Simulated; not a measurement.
# Ge2Br6Rb2, PBE: a self-consistent calculation at fixed positions

Program: an electronic-structure code (development build), plane waves with its own PAW datasets. The cell is a known structure type with other elements put in, then strained and with its atoms displaced. It was generated, and needn't be a real material.

## Input

Lengths are in Å, energies in eV and positions fractional. Keys for the starting density, mixing and convergence are left out.

```yaml
crystal:
  lattice:
    - [8.242138, 0.065622, 0.103585]
    - [0.057021, 7.115485, -0.019226]
    - [-1.61149, -0.028822, 5.526554]
  atoms:
    - { symbol: Ge, position: [0.13722, 0.261691, 0.099649] }
    - { symbol: Ge, position: [0.866558, 0.709043, 0.909234] }
    - { symbol: Br, position: [0.125346, 0.259675, 0.665559] }
    - { symbol: Br, position: [0.866262, 0.729841, 0.330617] }
    - { symbol: Br, position: [0.317664, 0.01084, 0.217614] }
    - { symbol: Br, position: [0.695362, 0.527367, 0.835834] }
    - { symbol: Br, position: [0.675445, 0.994268, 0.814592] }
    - { symbol: Br, position: [0.328602, 0.486826, 0.161485] }
    - { symbol: Rb, position: [0.714898, 0.259966, 0.332172] }
    - { symbol: Rb, position: [0.269549, 0.725618, 0.674954] }
kpoints:
  mp_grid: { grid: [3, 3, 3], shift: [0.0, 0.0, 0.0] }
magnetization:
  spin_polarized: false
scf:
  occupations: { method: gaussian, width: 0.0233 }
  lower_state_search: "off"
hamiltonian:
  pseudopotentials: { kind: paw }
  xc: pbe
basis:
  ecutwfc: 420
```

## Result

- Free energy: -31830.5998 eV per cell, -3183.0600 eV per atom (its zero depends on the PAW datasets)
- Energy extrapolated to zero smearing: -31830.5998 eV per cell
- Valence electrons: 88
- k-points at the start of the run: 14
- Spin: not polarised

Electrons near each atom are the smooth valence density's integral over a sphere (radii in Å: Ge 1.40, Br 1.40, Rb 1.40). The spheres may overlap, only waves up to 11 Å⁻¹ are summed, and the values aren't ionic charges.

| Atom | Electrons |
|---|---|
| Ge 1 | 13.07 |
| Ge 2 | 13.55 |
| Br 3 | 6.13 |
| Br 4 | 6.14 |
| Br 5 | 6.18 |
| Br 6 | 6.67 |
| Br 7 | 6.12 |
| Br 8 | 6.25 |
| Rb 9 | 7.45 |
| Rb 10 | 7.45 |

Long-wave Fourier components of the smooth valence density, as the integral over the cell of the density times exp(-iG·r), in electrons:

| h k l | d, Å | Re | Im |
|---|---|---|---|
| 1 0 0 | 7.941 | 12.8 | 0.15 |
| 0 1 0 | 7.115 | -6.68 | -0.14 |
| 0 0 1 | 5.546 | 17.1 | -0.75 |
| 1 1 0 | 5.336 | -17.6 | -1.12 |
| 1 -1 0 | 5.263 | 10.6 | -1.93 |
| 1 0 -1 | 5.255 | 16.1 | -0.10 |
| 0 1 -1 | 4.386 | 12.4 | 2.15 |
| 0 1 1 | 4.362 | -20.4 | -0.78 |
| 1 1 -1 | 4.257 | -16.1 | -0.20 |
| 1 -1 -1 | 4.198 | 15.6 | 1.18 |
| 1 0 1 | 4.065 | -1.15 | 1.56 |
| 2 0 0 | 3.970 | -24.4 | -0.34 |
| 2 0 -1 | 3.737 | -4.12 | 0.89 |
| 0 2 0 | 3.557 | -21.9 | -5.88 |

This state isn't known to be the ground state.
